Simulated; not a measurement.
# MoPd3, PBE with spin-orbit coupling: a self-consistent calculation at fixed positions

Program: an electronic-structure code (development build), plane waves with its own PAW datasets. The cell is a known structure type with other elements put in, at an estimated volume. It was generated, and needn't be a real material.

## Input

Lengths are in Å, energies in eV and positions fractional. Keys for the starting density, mixing and convergence are left out.

```yaml
crystal:
  lattice:
    - [3.8929204, 0.0, 0.0]
    - [0.0, 3.8929204, 0.0]
    - [0.0, 0.0, 3.8929204]
  atoms:
    - { symbol: Mo, position: [0.0, 0.0, 0.0], spin: 2, spin_axis: [-0.42114, 0.83817, -0.34657] }
    - { symbol: Pd, position: [0.0, 0.5, 0.5], spin: 1, spin_axis: [-0.42114, 0.83817, -0.34657] }
    - { symbol: Pd, position: [0.5, 0.0, 0.5], spin: 1, spin_axis: [-0.42114, 0.83817, -0.34657] }
    - { symbol: Pd, position: [0.5, 0.5, 0.0], spin: 1, spin_axis: [-0.42114, 0.83817, -0.34657] }
kpoints:
  mp_grid: { grid: [5, 5, 5], shift: [0.0, 0.0, 0.0] }
magnetization:
  noncollinear: true
  spin_orbit: true
scf:
  occupations: { method: fermi_dirac, width: 0.1046 }
hamiltonian:
  pseudopotentials: { kind: paw_fr }
  xc: pbe
basis:
  ecutwfc: 420
```

## Result

- Free energy: -25881.7486 eV per cell, -6470.4371 eV per atom (its zero depends on the PAW datasets)
- Energy extrapolated to zero smearing: -25881.6897 eV per cell
- Valence electrons: 68
- k-points at the start of the run: 63
- Spin: spinor wavefunctions
- Total spin moment of the cell: about (-0.8, 1.6, -0.6) μB

Electrons near each atom are the smooth valence density's integral over a sphere (radii in Å: Mo 1.40, Pd 1.40). The spheres may overlap, only waves up to 11 Å⁻¹ are summed, and the values aren't ionic charges. The spin moments are the program's own, under a smooth weight round each atom that overlaps its neighbours', so an atom can show some of a neighbour's spin and they needn't add up to the total.

| Atom | Electrons | Spin moment (x, y, z), μB |
|---|---|---|
| Mo 1 | 12.59 | -0.47, 0.94, -0.39 |
| Pd 2 | 17.51 | -0.05, 0.10, -0.04 |
| Pd 3 | 17.51 | -0.05, 0.10, -0.04 |
| Pd 4 | 17.51 | -0.05, 0.10, -0.04 |

Long-wave Fourier components of the smooth valence density, as its integral over the cell times exp(-iG·r), in electrons:

| h k l | d, Å | Re | Im |
|---|---|---|---|
| 0 0 1 | 3.893 | -4.17 | 0.00 |
| 0 1 0 | 3.893 | -4.17 | 0.00 |
| 1 0 0 | 3.893 | -4.17 | 0.00 |
| 0 1 1 | 2.753 | -3.83 | 0.00 |
| 0 1 -1 | 2.753 | -3.83 | 0.00 |
| 1 0 1 | 2.753 | -3.83 | 0.00 |
| 1 0 -1 | 2.753 | -3.83 | 0.00 |
| 1 1 0 | 2.753 | -3.83 | 0.00 |
| 1 -1 0 | 2.753 | -3.83 | 0.00 |
| 1 1 1 | 2.248 | 31.2 | 0.00 |
| 1 1 -1 | 2.248 | 31.2 | 0.00 |
| 1 -1 1 | 2.248 | 31.2 | 0.00 |
| 1 -1 -1 | 2.248 | 31.2 | 0.00 |
| 0 0 2 | 1.946 | 25.3 | 0.00 |

This state isn't known to be the ground state.
